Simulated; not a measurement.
# GeBr, a composed functional: a self-consistent calculation at fixed positions

Program: an electronic-structure code (development build), plane waves with its own PAW datasets. The cell is a known structure type with other elements put in, at an estimated volume. It was generated, and needn't be a real material.

## Input

Lengths are in Å, energies in eV and positions fractional. Keys for the starting density, mixing and convergence are left out.

```yaml
crystal:
  lattice:
    - [0.0, 3.013434, 3.013434]
    - [3.013434, 0.0, 3.013434]
    - [3.013434, 3.013434, 0.0]
  atoms:
    - { symbol: Ge, position: [0.5, 0.5, 0.5] }
    - { symbol: Br, position: [0.0, 0.0, 0.0] }
kpoints:
  mp_grid: { grid: [5, 5, 5], shift: [0.0, 0.0, 0.0] }
magnetization:
  spin_polarized: false
scf:
  occupations: { method: fermi_dirac }
  lower_state_search: "off"
hamiltonian:
  pseudopotentials: { kind: paw }
  xc: { exchange: { pbe: 0.75, b88: 0.25 }, correlation: lyp }
basis:
  ecutwfc: 420
```

## Result

- Free energy: -7083.1685 eV per cell, -3541.5843 eV per atom (its zero depends on the PAW datasets)
- Energy extrapolated to zero smearing: -7083.1318 eV per cell
- Valence electrons: 21
- k-points at the start of the run: 10
- Spin: not polarised

Electrons near each atom are the smooth valence density's integral over a sphere (radii in Å: Ge 1.40, Br 1.40). The spheres may overlap, only waves up to 11 Å⁻¹ are summed, and the values aren't ionic charges.

| Atom | Electrons |
|---|---|
| Ge 1 | 12.43 |
| Br 2 | 5.99 |

Long-wave Fourier components of the smooth valence density, as its integral over the cell times exp(-iG·r), in electrons:

| h k l | d, Å | Re | Im |
|---|---|---|---|
| 0 0 1 | 3.480 | -6.74 | 0.00 |
| 0 1 0 | 3.480 | -6.74 | 0.00 |
| 1 0 0 | 3.480 | -6.74 | 0.00 |
| 1 1 1 | 3.480 | -6.74 | 0.00 |
| 0 1 1 | 3.013 | 12.5 | 0.00 |
| 1 0 1 | 3.013 | 12.5 | 0.00 |
| 1 1 0 | 3.013 | 12.5 | 0.00 |
| 0 1 -1 | 2.131 | 8.74 | 0.00 |
| 1 0 -1 | 2.131 | 8.74 | 0.00 |
| 1 1 2 | 2.131 | 8.74 | 0.00 |
| 1 2 1 | 2.131 | 8.74 | 0.00 |
| 1 -1 0 | 2.131 | 8.74 | 0.00 |
| 2 1 1 | 2.131 | 8.74 | 0.00 |
| 1 1 -1 | 1.817 | -6.38 | 0.00 |

This state isn't known to be the ground state.
